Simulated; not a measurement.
# Ba2Cr2S4, PBE with spin-orbit coupling: a self-consistent calculation at fixed positions

Program: an electronic-structure code (development build), plane waves with its own PAW datasets. The cell is strained, with displaced atoms. It was generated, and needn't be a real material.

## Input

Lengths are in Å, energies in eV and positions fractional. Keys for the starting density, mixing and convergence are left out.

```yaml
crystal:
  lattice:
    - [4.343213, -0.014713, 0.003279]
    - [-0.016556, 4.865098, -0.002647]
    - [0.007267, -0.005213, 9.591805]
  atoms:
    - { symbol: Ba, position: [0.258857, 0.759654, 0.317512] }
    - { symbol: Ba, position: [0.735415, 0.274529, 0.688293] }
    - { symbol: Cr, position: [0.754261, 0.239232, 0.073878], spin: 3, spin_axis: [0.49255, -0.47612, -0.7285] }
    - { symbol: Cr, position: [0.247982, 0.695622, 0.916835], spin: 3, spin_axis: [0.49255, -0.47612, -0.7285] }
    - { symbol: S, position: [0.731323, 0.788282, 0.043967] }
    - { symbol: S, position: [0.235259, 0.278904, 0.932258] }
    - { symbol: S, position: [0.756544, 0.284772, 0.351724] }
    - { symbol: S, position: [0.275326, 0.764976, 0.652947] }
kpoints:
  mp_grid: { grid: [4, 4, 2], shift: [0.0, 0.0, 0.0] }
magnetization:
  noncollinear: true
  spin_orbit: true
scf:
  occupations: { method: fermi_dirac, width: 0.0188 }
hamiltonian:
  pseudopotentials: { kind: paw_fr }
  xc: pbe
basis:
  ecutwfc: 420
```

## Result

- Free energy: -22281.7523 eV per cell, -2785.2190 eV per atom (its zero depends on the PAW datasets)
- Energy extrapolated to zero smearing: -22281.7498 eV per cell
- Valence electrons: 72
- k-points at the start of the run: 32
- Spin: spinor wavefunctions
- Total spin moment of the cell: about (0.3, 0.6, -3.4) μB

Electrons near each atom are the smooth valence density's integral over a sphere (radii in Å: Ba 1.40, Cr 1.40, S 1.32). The spheres may overlap, only waves up to 11 Å⁻¹ are summed, and the values aren't ionic charges. The spin moments are the program's own, under a smooth weight round each atom that overlaps its neighbours', so an atom can show some of a neighbour's spin and they needn't add up to the total.

| Atom | Electrons | Spin moment (x, y, z), μB |
|---|---|---|
| Ba 1 | 7.33 | 0.00, 0.00, -0.01 |
| Ba 2 | 7.36 | 0.01, 0.00, -0.01 |
| Cr 3 | 13.16 | -2.45, -0.36, -1.95 |
| Cr 4 | 13.44 | 2.67, 0.84, -0.78 |
| S 5 | 5.48 | -0.03, 0.00, -0.05 |
| S 6 | 5.63 | 0.10, 0.03, -0.04 |
| S 7 | 5.28 | 0.00, 0.00, -0.01 |
| S 8 | 5.30 | 0.01, 0.00, -0.01 |

Long-wave Fourier components of the smooth valence density, as its integral over the cell times exp(-iG·r), in electrons:

| h k l | d, Å | Re | Im |
|---|---|---|---|
| 0 0 1 | 9.592 | 20.3 | 1.70 |
| 0 1 0 | 4.865 | -4.06 | -0.59 |
| 0 0 2 | 4.796 | 8.10 | 2.17 |
| 1 0 0 | 4.343 | -1.00 | 0.05 |
| 0 1 -1 | 4.341 | 2.19 | 2.02 |
| 0 1 1 | 4.337 | -5.84 | -3.73 |
| 1 0 1 | 3.959 | 10.6 | -0.07 |
| 1 0 -1 | 3.954 | -8.95 | 1.15 |
| 0 1 -2 | 3.417 | 11.5 | 4.02 |
| 0 1 2 | 3.413 | -12.8 | -5.42 |
| 1 -1 0 | 3.251 | -27.1 | 4.81 |
| 1 1 0 | 3.229 | 26.6 | 2.29 |
| 1 0 2 | 3.222 | 20.7 | 2.41 |
| 1 0 -2 | 3.217 | -19.4 | 0.52 |

This state isn't known to be the ground state.
